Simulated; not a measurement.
# Pd7RuIn8Eu8, a composed functional: a self-consistent calculation at fixed positions

Program: an electronic-structure code (development build), plane waves with its own PAW datasets. The cell is a crystal's, with a point defect. It was generated, and needn't be a real material.

## Input

Lengths are in Å, energies in eV and positions fractional. Keys for the starting density, mixing and convergence are left out.

```yaml
crystal:
  lattice:
    - [7.26657, 4.353462, -0.055861]
    - [-7.406785, 4.588222, 0.236365]
    - [-0.166738, 0.172437, 8.67343]
  atoms:
    - { symbol: Pd, position: [0.231734, 0.061363, 0.077654] }
    - { symbol: Pd, position: [0.701516, 0.577157, 0.032543] }
    - { symbol: Pd, position: [0.572352, 0.214548, 0.595996] }
    - { symbol: Pd, position: [0.024327, 0.676922, 0.574332] }
    - { symbol: Ru, position: [0.917726, 0.282013, 0.412631] }
    - { symbol: Pd, position: [0.442647, 0.803628, 0.421434] }
    - { symbol: Pd, position: [0.315882, 0.455903, 0.903477] }
    - { symbol: Pd, position: [0.784586, 0.972005, 0.943526] }
    - { symbol: In, position: [0.757999, 0.506794, 0.371709] }
    - { symbol: In, position: [0.28441, 0.984161, 0.368815] }
    - { symbol: In, position: [0.539214, 0.257888, 0.883094] }
    - { symbol: In, position: [0.959561, 0.737748, 0.862736] }
    - { symbol: In, position: [0.020258, 0.234517, 0.116655] }
    - { symbol: In, position: [0.511368, 0.73979, 0.119824] }
    - { symbol: In, position: [0.757766, 0.997007, 0.64755] }
    - { symbol: In, position: [0.235938, 0.508468, 0.627115] }
    - { symbol: Eu, position: [0.123342, 0.055928, 0.674557] }
    - { symbol: Eu, position: [0.663185, 0.584767, 0.663249] }
    - { symbol: Eu, position: [0.641052, 0.179359, 0.200133] }
    - { symbol: Eu, position: [0.05912, 0.591854, 0.184973] }
    - { symbol: Eu, position: [0.902698, 0.321339, 0.829615] }
    - { symbol: Eu, position: [0.430899, 0.902166, 0.827823] }
    - { symbol: Eu, position: [0.340144, 0.394202, 0.346602] }
    - { symbol: Eu, position: [0.843674, 0.892801, 0.308098] }
kpoints:
  mp_grid: { grid: [3, 3, 2], shift: [0.5, 0.0, 0.5] }
magnetization:
  spin_polarized: false
scf:
  occupations: { method: fermi_dirac, width: 0.0851 }
  lower_state_search: "off"
hamiltonian:
  pseudopotentials: { kind: paw }
  xc: { exchange: slater, correlation: vwn5 }
basis:
  ecutwfc: 420
```

## Result

- Free energy: -165825.0593 eV per cell, -6909.3775 eV per atom (its zero depends on the PAW datasets)
- Energy extrapolated to zero smearing: -165822.2173 eV per cell
- Valence electrons: 382
- k-points at the start of the run: 9
- Spin: not polarised

Electrons near each atom are the smooth valence density's integral over a sphere (radii in Å: Pd 1.40, Ru 1.40, In 1.40, Eu 1.40). The spheres may overlap, only waves up to 11 Å⁻¹ are summed, and the values aren't ionic charges.

| Atom | Electrons |
|---|---|
| Pd 1 | 17.14 |
| Pd 2 | 17.30 |
| Pd 3 | 17.25 |
| Pd 4 | 17.25 |
| Ru 5 | 14.93 |
| Pd 6 | 17.22 |
| Pd 7 | 17.17 |
| Pd 8 | 17.36 |
| In 9 | 11.77 |
| In 10 | 11.63 |
| In 11 | 11.74 |
| In 12 | 11.74 |
| In 13 | 11.72 |
| In 14 | 11.63 |
| In 15 | 11.71 |
| In 16 | 11.63 |
| Eu 17 | 14.77 |
| Eu 18 | 14.85 |
| Eu 19 | 14.84 |
| Eu 20 | 14.79 |
| Eu 21 | 14.87 |
| Eu 22 | 14.81 |
| Eu 23 | 14.74 |
| Eu 24 | 14.75 |

Long-wave Fourier components of the smooth valence density, as the integral over the cell of the density times exp(-iG·r), in electrons:

| h k l | d, Å | Re | Im |
|---|---|---|---|
| 0 0 1 | 8.663 | 3.15 | 5.39 |
| 0 1 0 | 7.734 | -0.47 | -5.45 |
| 1 0 0 | 7.527 | -1.52 | 22.8 |
| 1 -1 0 | 7.330 | -5.97 | -0.80 |
| 0 1 1 | 5.931 | 5.97 | -6.11 |
| 1 0 1 | 5.720 | -7.60 | 4.12 |
| 1 -1 -1 | 5.704 | 18.0 | 5.76 |
| 1 0 -1 | 5.645 | 2.55 | 8.45 |
| 0 1 -1 | 5.621 | 4.82 | -6.31 |
| 1 -1 1 | 5.493 | 29.2 | 10.8 |
| 1 1 0 | 4.467 | -6.51 | 0.69 |
| 1 -2 0 | 4.343 | -9.64 | -6.27 |
| 0 0 2 | 4.332 | 2.98 | 6.83 |
| 2 -1 0 | 4.233 | 6.06 | -3.03 |

This state isn't known to be the ground state. Spin polarisation was switched off, and a magnetic state may lie much lower.
